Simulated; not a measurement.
# F6MoNa, B3LYP: a self-consistent calculation at fixed positions

Program: an electronic-structure code (development build), plane waves with its own PAW datasets. The cell is strained, with displaced atoms. It was generated, and needn't be a real material.

## Input

Lengths are in Å, energies in eV and positions fractional. Keys for the starting density, mixing and convergence are left out.

```yaml
crystal:
  lattice:
    - [0.00679, 4.087713, 4.109619]
    - [4.145524, -0.033475, 4.149885]
    - [4.013746, 3.996202, 0.098302]
  atoms:
    - { symbol: F, position: [0.807577, 0.207892, 0.184844] }
    - { symbol: F, position: [0.221367, 0.785041, 0.203439] }
    - { symbol: F, position: [0.20807, 0.795219, 0.777492] }
    - { symbol: F, position: [0.756472, 0.247366, 0.796197] }
    - { symbol: F, position: [0.200154, 0.189744, 0.801087] }
    - { symbol: F, position: [0.782627, 0.808224, 0.199555] }
    - { symbol: Mo, position: [0.000827, 0.985932, 0.014811] }
    - { symbol: Na, position: [0.489724, 0.475046, 0.543705] }
kpoints:
  mp_grid: { grid: [2, 2, 2], shift: [0, 0, 0] }
magnetization:
  spin_polarized: false
scf:
  occupations: { method: fermi_dirac, width: 0.0204 }
hamiltonian:
  pseudopotentials: { kind: paw }
  xc: b3lyp
basis:
  ecutwfc: 420
```

## Result

The hybrid ran on the mesh above. Its free energy and density were then corrected to a 4×4×4 mesh, by adding the change that a BLYP run showed between the two meshes.

- Free energy: -11320.5203 eV per cell, -1415.0650 eV per atom (its zero depends on the PAW datasets)
- Valence electrons: 65
- k-points at the start of the run: 8
- Spin: not polarised

Electrons near each atom are the smooth valence density's integral over a sphere (radii in Å: F 0.96, Mo 1.40, Na 1.40). The spheres may overlap, only waves up to 11 Å⁻¹ are summed, and the values aren't ionic charges.

| Atom | Electrons |
|---|---|
| F 1 | 7.05 |
| F 2 | 6.97 |
| F 3 | 6.90 |
| F 4 | 6.83 |
| F 5 | 7.00 |
| F 6 | 7.00 |
| Mo 7 | 17.53 |
| Na 8 | 8.32 |

Long-wave Fourier components of the smooth valence density, as the integral over the cell of the density times exp(-iG·r), in electrons:

| h k l | d, Å | Re | Im |
|---|---|---|---|
| 0 1 0 | 4.780 | 12.4 | -0.51 |
| 1 1 1 | 4.728 | 13.4 | 0.76 |
| 1 0 0 | 4.718 | 11.2 | -0.44 |
| 0 0 1 | 4.578 | 14.0 | 1.74 |
| 1 1 0 | 4.079 | 31.6 | 0.64 |
| 0 1 1 | 4.073 | 30.8 | -3.23 |
| 1 0 1 | 4.057 | 29.7 | -1.75 |
| 1 2 1 | 2.933 | 6.81 | -1.17 |
| 1 -1 0 | 2.920 | 5.09 | -2.25 |
| 2 1 1 | 2.898 | 5.62 | -1.33 |
| 0 1 -1 | 2.855 | 5.53 | 3.63 |
| 1 0 -1 | 2.834 | 6.09 | 4.49 |
| 1 1 2 | 2.831 | 5.80 | -3.57 |
| 0 2 1 | 2.497 | -3.74 | -0.35 |

This state isn't known to be the ground state.
